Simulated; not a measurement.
# CaSn2Ge2, r2SCANh: a self-consistent calculation at fixed positions

Program: an electronic-structure code (development build), plane waves with its own PAW datasets. The cell is a known structure type with other elements put in, then strained and with its atoms displaced. It was generated, and needn't be a real material.

## Input

Lengths are in Å, energies in eV and positions fractional. Keys for the starting density, mixing and convergence are left out.

```yaml
crystal:
  lattice:
    - [4.536052, 0.151311, -0.159152]
    - [-2.136987, 3.784974, 0.171733]
    - [-0.273518, 0.182882, 7.595098]
  atoms:
    - { symbol: Ca, position: [0.9507, 0.007456, 0.006333] }
    - { symbol: Sn, position: [0.381795, 0.709567, 0.653081] }
    - { symbol: Sn, position: [0.640705, 0.279592, 0.361803] }
    - { symbol: Ge, position: [0.328346, 0.670551, 0.246373] }
    - { symbol: Ge, position: [0.564515, 0.266549, 0.74147] }
kpoints:
  mp_grid: { grid: [3, 3, 2], shift: [0, 0, 0] }
magnetization:
  spin_polarized: false
scf:
  occupations: { method: fermi_dirac }
hamiltonian:
  pseudopotentials: { kind: paw }
  xc: r2scanh
basis:
  ecutwfc: 500
```

## Result

The hybrid ran on the mesh above. Its free energy and density were then corrected to a 5×5×3 mesh, by adding the change that an r2SCAN run showed between the two meshes.

- Free energy: -22502.8089 eV per cell, -4500.5618 eV per atom (its zero depends on the PAW datasets)
- Valence electrons: 66
- k-points at the start of the run: 10
- Spin: not polarised

Electrons near each atom are the smooth valence density's integral over a sphere (radii in Å: Ca 1.40, Sn 1.40, Ge 1.40). The spheres may overlap, only waves up to 11 Å⁻¹ are summed, and the values aren't ionic charges.

| Atom | Electrons |
|---|---|
| Ca 1 | 8.36 |
| Sn 2 | 12.45 |
| Sn 3 | 12.28 |
| Ge 4 | 12.97 |
| Ge 5 | 13.22 |

Long-wave Fourier components of the smooth valence density, as its integral over the cell times exp(-iG·r), in electrons:

| h k l | d, Å | Re | Im |
|---|---|---|---|
| 0 0 1 | 7.573 | -7.00 | 0.37 |
| 1 0 0 | 4.022 | -22.8 | -2.42 |
| 0 1 0 | 3.850 | -4.08 | -1.77 |
| 0 0 2 | 3.787 | -20.1 | -1.74 |
| 1 -1 0 | 3.784 | -13.9 | 2.13 |
| 1 0 -1 | 3.610 | 17.0 | 6.54 |
| 1 -1 -1 | 3.509 | 5.20 | -0.53 |
| 0 1 1 | 3.506 | 14.2 | 4.36 |
| 1 0 1 | 3.497 | 11.0 | -5.57 |
| 0 1 -1 | 3.363 | 2.75 | -1.89 |
| 1 -1 1 | 3.273 | 18.4 | 5.95 |
| 1 0 -2 | 2.812 | 31.3 | 5.69 |
| 1 -1 -2 | 2.801 | 3.06 | 2.89 |
| 0 1 2 | 2.772 | 25.0 | -0.20 |

This state isn't known to be the ground state.
